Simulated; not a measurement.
# CsO10Ba2Nb3, PBE: a self-consistent calculation at fixed positions

Program: an electronic-structure code (development build), plane waves with its own PAW datasets. The cell is strained, with displaced atoms. It was generated, and needn't be a real material.

## Input

Lengths are in Å, energies in eV and positions fractional. Keys for the starting density, mixing and convergence are left out.

```yaml
crystal:
  lattice:
    - [4.022986, -0.085479, 0.028621]
    - [-0.085479, 4.106994, -0.027897]
    - [0.112129, -0.109293, 15.649196]
  atoms:
    - { symbol: Cs, position: [0.493002, 0.512529, 0.502153] }
    - { symbol: O, position: [0.985613, 0.999735, 0.400196] }
    - { symbol: O, position: [0.995914, 0.986618, 0.596857] }
    - { symbol: O, position: [0.993716, 0.48841, 0.267781] }
    - { symbol: O, position: [0.481655, 0.012214, 0.264406] }
    - { symbol: O, position: [0.996218, 0.486038, 0.731606] }
    - { symbol: O, position: [0.495167, 0.999462, 0.73082] }
    - { symbol: Ba, position: [0.499, 0.498356, 0.143796] }
    - { symbol: Ba, position: [0.495853, 0.493923, 0.855072] }
    - { symbol: Nb, position: [0.999419, 0.989986, 0.288764] }
    - { symbol: Nb, position: [0.00125, 0.013114, 0.711607] }
    - { symbol: O, position: [0.990268, 0.00735, 0.12216] }
    - { symbol: O, position: [0.003744, 0.001241, 0.8758] }
    - { symbol: O, position: [0.008428, 0.489825, 0.004787] }
    - { symbol: O, position: [0.503701, 0.994627, 0.996652] }
    - { symbol: Nb, position: [0.001064, 0.018238, 0.999513] }
kpoints:
  mp_grid: { grid: [5, 5, 2], shift: [0.5, 0.0, 0.0] }
magnetization:
  spin_polarized: false
scf:
  occupations: { method: fermi_dirac }
  lower_state_search: "off"
hamiltonian:
  pseudopotentials: { kind: paw }
  xc: pbe
basis:
  ecutwfc: 420
```

## Result

- Free energy: -36920.6808 eV per cell, -2307.5425 eV per atom (its zero depends on the PAW datasets)
- Energy extrapolated to zero smearing: -36920.6808 eV per cell
- Valence electrons: 128
- k-points at the start of the run: 26
- Spin: not polarised

Electrons near each atom are the smooth valence density's integral over a sphere (radii in Å: Cs 1.40, O 0.95, Ba 1.40, Nb 1.40). The spheres may overlap, only waves up to 11 Å⁻¹ are summed, and the values aren't ionic charges.

| Atom | Electrons |
|---|---|
| Cs 1 | 6.69 |
| O 2 | 5.73 |
| O 3 | 5.68 |
| O 4 | 5.69 |
| O 5 | 5.72 |
| O 6 | 5.71 |
| O 7 | 5.72 |
| Ba 8 | 7.40 |
| Ba 9 | 7.40 |
| Nb 10 | 12.03 |
| Nb 11 | 11.93 |
| O 12 | 5.71 |
| O 13 | 5.70 |
| O 14 | 5.73 |
| O 15 | 5.75 |
| Nb 16 | 12.10 |

Long-wave Fourier components of the smooth valence density, as its integral over the cell times exp(-iG·r), in electrons:

| h k l | d, Å | Re | Im |
|---|---|---|---|
| 0 0 1 | 15.647 | 17.8 | 0.08 |
| 0 0 2 | 7.824 | -12.4 | -0.55 |
| 0 0 3 | 5.216 | 18.7 | 0.15 |
| 0 1 0 | 4.104 | 31.3 | -2.31 |
| 1 0 0 | 4.020 | 31.2 | -0.28 |
| 0 1 -1 | 3.983 | 1.08 | -2.27 |
| 0 1 1 | 3.957 | 2.25 | -1.86 |
| 0 0 4 | 3.912 | 23.7 | -0.45 |
| 1 0 1 | 3.907 | 1.81 | -0.76 |
| 1 0 -1 | 3.881 | 1.20 | -0.06 |
| 0 1 -2 | 3.654 | -4.26 | 0.20 |
| 0 1 2 | 3.615 | -4.54 | 1.30 |
| 1 0 2 | 3.596 | -4.13 | 0.32 |
| 1 0 -2 | 3.556 | -4.45 | 0.30 |

This state isn't known to be the ground state.
